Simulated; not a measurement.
# K2ZrF6, a composed functional: a self-consistent calculation at fixed positions

Program: an electronic-structure code (development build), plane waves with its own PAW datasets. The cell is a known structure type with other elements put in, at an estimated volume. It was generated, and needn't be a real material.

## Input

Lengths are in Å, energies in eV and positions fractional. Keys for the starting density, mixing and convergence are left out.

```yaml
crystal:
  lattice:
    - [3.202838, 5.547476, 0.0]
    - [-3.202838, 5.547476, 0.0]
    - [0.0, 0.0, 3.664827]
  atoms:
    - { symbol: K, position: [0.3333, 0.3334, 0.5] }
    - { symbol: K, position: [0.6667, 0.6666, 0.5] }
    - { symbol: Zr, position: [0.0, 0.0, 0.0] }
    - { symbol: F, position: [0.233, 0.767, 0.5] }
    - { symbol: F, position: [0.767, 0.0, 0.5] }
    - { symbol: F, position: [0.0, 0.233, 0.5] }
    - { symbol: F, position: [0.662, 0.338, 0.0] }
    - { symbol: F, position: [0.338, 0.0, 0.0] }
    - { symbol: F, position: [0.0, 0.662, 0.0] }
kpoints:
  mp_grid: { grid: [2, 2, 4], shift: [0, 0, 0] }
magnetization:
  spin_polarized: false
scf:
  occupations: { method: fermi_dirac }
hamiltonian:
  pseudopotentials: { kind: paw }
  xc: { exchange: pbesol, correlation: pbesol, exx: { coeff: 0.255 } }
basis:
  ecutwfc: 420
```

## Result

The hybrid ran on the mesh above. Its free energy and density were then corrected to a 3×3×5 mesh, by adding the change that a PBEsol run showed between the two meshes.

- Free energy: -12023.5467 eV per cell, -1335.9496 eV per atom (its zero depends on the PAW datasets)
- Valence electrons: 72
- k-points at the start of the run: 9
- Spin: not polarised

Electrons near each atom are the smooth valence density's integral over a sphere (radii in Å: K 1.40, Zr 1.40, F 0.96). The spheres may overlap, only waves up to 11 Å⁻¹ are summed, and the values aren't ionic charges.

| Atom | Electrons |
|---|---|
| K 1 | 7.87 |
| K 2 | 7.87 |
| Zr 3 | 9.54 |
| F 4 | 6.74 |
| F 5 | 6.74 |
| F 6 | 6.74 |
| F 7 | 6.72 |
| F 8 | 6.72 |
| F 9 | 6.72 |

Long-wave Fourier components of the smooth valence density, as the integral over the cell of the density times exp(-iG·r), in electrons:

| h k l | d, Å | Re | Im |
|---|---|---|---|
| 0 1 0 | 5.548 | 9.38 | 0.00 |
| 1 0 0 | 5.548 | 9.39 | 0.00 |
| 1 1 0 | 5.548 | 9.39 | 0.00 |
| 0 0 1 | 3.665 | -5.10 | 0.00 |
| 1 2 0 | 3.203 | 3.84 | -4.81 |
| 1 -1 0 | 3.203 | 3.84 | -4.81 |
| 2 1 0 | 3.203 | 3.84 | 4.81 |
| 0 1 1 | 3.058 | 3.90 | 0.00 |
| 0 1 -1 | 3.058 | 3.90 | 0.00 |
| 1 0 1 | 3.058 | 3.89 | 0.00 |
| 1 0 -1 | 3.058 | 3.89 | 0.00 |
| 1 1 1 | 3.058 | 3.89 | 0.00 |
| 1 1 -1 | 3.058 | 3.89 | 0.00 |
| 0 2 0 | 2.774 | -4.05 | 0.00 |

This state isn't known to be the ground state.
